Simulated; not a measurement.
# Sc, r2SCAN: a self-consistent calculation at fixed positions

Program: an electronic-structure code (development build), plane waves with its own PAW datasets. The cell is a known structure type with other elements put in, at an estimated volume. It was generated, and needn't be a real material.

## Input

Lengths are in Å, energies in eV and positions fractional. Keys for the starting density, mixing and convergence are left out.

```yaml
crystal:
  lattice:
    - [-1.691393, 1.691393, 1.691393]
    - [1.691393, -1.691393, 1.691393]
    - [1.691393, 1.691393, -1.691393]
  atoms:
    - { symbol: Sc, position: [0.0, 0.0, 0.0] }
kpoints:
  mp_grid: { grid: [7, 7, 7], shift: [0.5, 0.5, 0.5] }
magnetization:
  spin_polarized: false
scf:
  occupations: { method: fermi_dirac }
  lower_state_search: "off"
hamiltonian:
  pseudopotentials: { kind: paw }
  xc: r2scan
basis:
  ecutwfc: 500
```

## Result

- Free energy: -2140.2067 eV per cell, -2140.2067 eV per atom (its zero depends on the PAW datasets)
- Energy extrapolated to zero smearing: -2140.1758 eV per cell
- Valence electrons: 11
- k-points at the start of the run: 20
- Spin: not polarised

Electrons near each atom are the smooth valence density's integral over a sphere (radii in Å: Sc 1.40). The spheres may overlap, only waves up to 11 Å⁻¹ are summed, and the values aren't ionic charges.

| Atom | Electrons |
|---|---|
| Sc 1 | 9.76 |

Long-wave Fourier components of the smooth valence density, as its integral over the cell times exp(-iG·r), in electrons:

| h k l | d, Å | Re | Im |
|---|---|---|---|
| 0 0 1 | 2.392 | 5.05 | 0.00 |
| 0 1 0 | 2.392 | 5.05 | 0.00 |
| 0 1 -1 | 2.392 | 5.05 | 0.00 |
| 1 0 0 | 2.392 | 5.05 | 0.00 |
| 1 0 -1 | 2.392 | 5.05 | 0.00 |
| 1 -1 0 | 2.392 | 5.05 | 0.00 |
| 1 1 -1 | 1.691 | 3.23 | 0.00 |
| 1 -1 1 | 1.691 | 3.23 | 0.00 |
| 1 -1 -1 | 1.691 | 3.23 | 0.00 |
| 2 -1 0 | 1.381 | 1.90 | 0.00 |
| 0 1 1 | 1.381 | 1.90 | 0.00 |
| 0 1 -2 | 1.381 | 1.90 | 0.00 |
| 0 2 -1 | 1.381 | 1.90 | 0.00 |
| 1 0 1 | 1.381 | 1.90 | 0.00 |

This state isn't known to be the ground state.
